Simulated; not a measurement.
# CrCo, PBE: a self-consistent calculation at fixed positions

Program: an electronic-structure code (development build), plane waves with its own PAW datasets. The cell is a known structure type with other elements put in, at an estimated volume. It was generated, and needn't be a real material.

## Input

Lengths are in Å, energies in eV and positions fractional. Keys for the starting density, mixing and convergence are left out.

```yaml
crystal:
  lattice:
    - [2.6036719, 0.0, 0.0]
    - [-1.30183595, 2.25484601, 0.0]
    - [0.0, 0.0, 4.21794847]
  atoms:
    - { symbol: Cr, position: [0.333333333, 0.666666667, 0.25], spin: 1.74, spin_axis: [0.81379, 0.36284, -0.45397] }
    - { symbol: Co, position: [0.666666667, 0.333333333, 0.75], spin: 1.74, spin_axis: [-0.68831, -0.49625, -0.52911] }
kpoints:
  mp_grid: { grid: [8, 8, 4], shift: [0.0, 0.0, 0.0] }
magnetization:
  noncollinear: true
  spin_orbit: false
scf:
  occupations: { method: fermi_dirac, width: 0.0822 }
hamiltonian:
  pseudopotentials: { kind: paw }
  xc: pbe
basis:
  ecutwfc: 420
```

## Result

The moments were held by a constraint that the input above leaves out: spin_locking {"lock_directions": true}.

- Free energy: -8503.4683 eV per cell, -4251.7342 eV per atom (its zero depends on the PAW datasets)
- Energy extrapolated to zero smearing: -8503.4404 eV per cell
- Valence electrons: 31
- k-points at the start of the run: 30
- Spin: spinor wavefunctions
- Total spin moment of the cell: about (-0.3, -0.2, -0.3) μB

Electrons near each atom are the smooth valence density's integral over a sphere (radii in Å: Cr 1.40, Co 1.39). The spheres may overlap, only waves up to 11 Å⁻¹ are summed, and the values aren't ionic charges. The spin moments are the program's own, under a smooth weight round each atom that overlaps its neighbours', so an atom can show some of a neighbour's spin and they needn't add up to the total.

| Atom | Electrons | Spin moment (x, y, z), μB |
|---|---|---|
| Cr 1 | 13.67 | 0.07, 0.03, -0.04 |
| Co 2 | 16.86 | -0.36, -0.26, -0.28 |

Long-wave Fourier components of the smooth valence density, as its integral over the cell times exp(-iG·r), in electrons:

| h k l | d, Å | Re | Im |
|---|---|---|---|
| 0 0 1 | 4.218 | 0.00 | 3.20 |
| 0 1 0 | 2.255 | -8.93 | -2.70 |
| 1 0 0 | 2.255 | -8.93 | 2.70 |
| 1 -1 0 | 2.255 | -8.93 | -2.70 |
| 0 0 2 | 2.109 | -16.9 | 0.00 |
| 0 1 1 | 1.988 | 13.8 | -1.49 |
| 0 1 -1 | 1.988 | -13.8 | 1.49 |
| 1 0 1 | 1.988 | -13.8 | -1.49 |
| 1 0 -1 | 1.988 | 13.8 | 1.49 |
| 1 -1 1 | 1.988 | 13.8 | -1.49 |
| 1 -1 -1 | 1.988 | -13.8 | 1.49 |
| 0 1 2 | 1.540 | 5.99 | 2.27 |
| 0 1 -2 | 1.540 | 5.99 | 2.27 |
| 1 0 2 | 1.540 | 5.99 | -2.27 |
